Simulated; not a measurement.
# S2CrK, PBE0: a self-consistent calculation at fixed positions

Program: an electronic-structure code (development build), plane waves with its own PAW datasets. The cell is a known structure type with other elements put in, then strained and with its atoms displaced. It was generated, and needn't be a real material.

## Input

Lengths are in Å, energies in eV and positions fractional. Keys for the starting density, mixing and convergence are left out.

```yaml
crystal:
  lattice:
    - [0.001856, 3.660336, 0.004663]
    - [3.168187, -1.828561, 0.001583]
    - [-1.062715, 1.820565, -7.128993]
  atoms:
    - { symbol: S, position: [0.778886, 0.653898, 0.146492] }
    - { symbol: S, position: [0.222816, 0.296401, 0.782892] }
    - { symbol: Cr, position: [0.448219, 0.967453, 0.00374], spin: 3.0 }
    - { symbol: K, position: [0.037742, 0.505165, 0.493963] }
kpoints:
  mp_grid: { grid: [4, 4, 2], shift: [0, 0, 0] }
magnetization:
  spin_polarized: true
scf:
  occupations: { method: fermi_dirac, width: 0.034 }
hamiltonian:
  pseudopotentials: { kind: paw }
  xc: pbe0
basis:
  ecutwfc: 420
```

## Result

The hybrid ran on the mesh above. Its free energy and density were then corrected to a 6×6×3 mesh, by adding the change that a PBE run showed between the two meshes.

- Free energy: -6725.2111 eV per cell, -1681.3028 eV per atom (its zero depends on the PAW datasets)
- Valence electrons: 35
- k-points at the start of the run: 20
- Spin: collinear
- Total spin moment of the cell: about 3.0 μB

Electrons near each atom are the smooth valence density's integral over a sphere (radii in Å: S 1.32, Cr 1.40, K 1.40). The spheres may overlap, only waves up to 11 Å⁻¹ are summed, and the values aren't ionic charges. The spin moments are the program's own, from other spheres that don't overlap.

| Atom | Electrons | Spin moment, μB |
|---|---|---|
| S 1 | 5.55 | -0.08 |
| S 2 | 5.36 | -0.12 |
| Cr 3 | 13.26 | 2.77 |
| K 4 | 7.91 | 0.00 |

Long-wave Fourier components of the smooth valence density, as its integral over the cell times exp(-iG·r), in electrons:

| h k l | d, Å | Re | Im |
|---|---|---|---|
| 0 0 1 | 7.130 | 9.23 | 0.44 |
| 0 0 2 | 3.565 | 11.8 | -1.98 |
| 1 0 0 | 3.138 | -2.92 | -4.28 |
| 0 1 0 | 3.134 | 1.60 | 1.74 |
| 1 -1 1 | 3.134 | -5.45 | -1.88 |
| 0 1 -1 | 3.040 | 8.75 | 2.13 |
| 1 -1 0 | 3.039 | -9.92 | -0.83 |
| 1 0 1 | 3.038 | -8.77 | -0.65 |
| 1 0 -1 | 2.732 | -16.2 | -0.89 |
| 1 -1 2 | 2.724 | -17.4 | -1.26 |
| 0 1 1 | 2.724 | 15.8 | 2.66 |
| 0 1 -2 | 2.549 | 2.37 | 2.98 |
| 1 -1 -1 | 2.547 | -1.02 | -3.47 |
| 1 0 2 | 2.543 | -1.62 | -1.98 |

This state isn't known to be the ground state. A hybrid can settle in a wrong state on a partly filled d or f shell, so these values are doubtful.
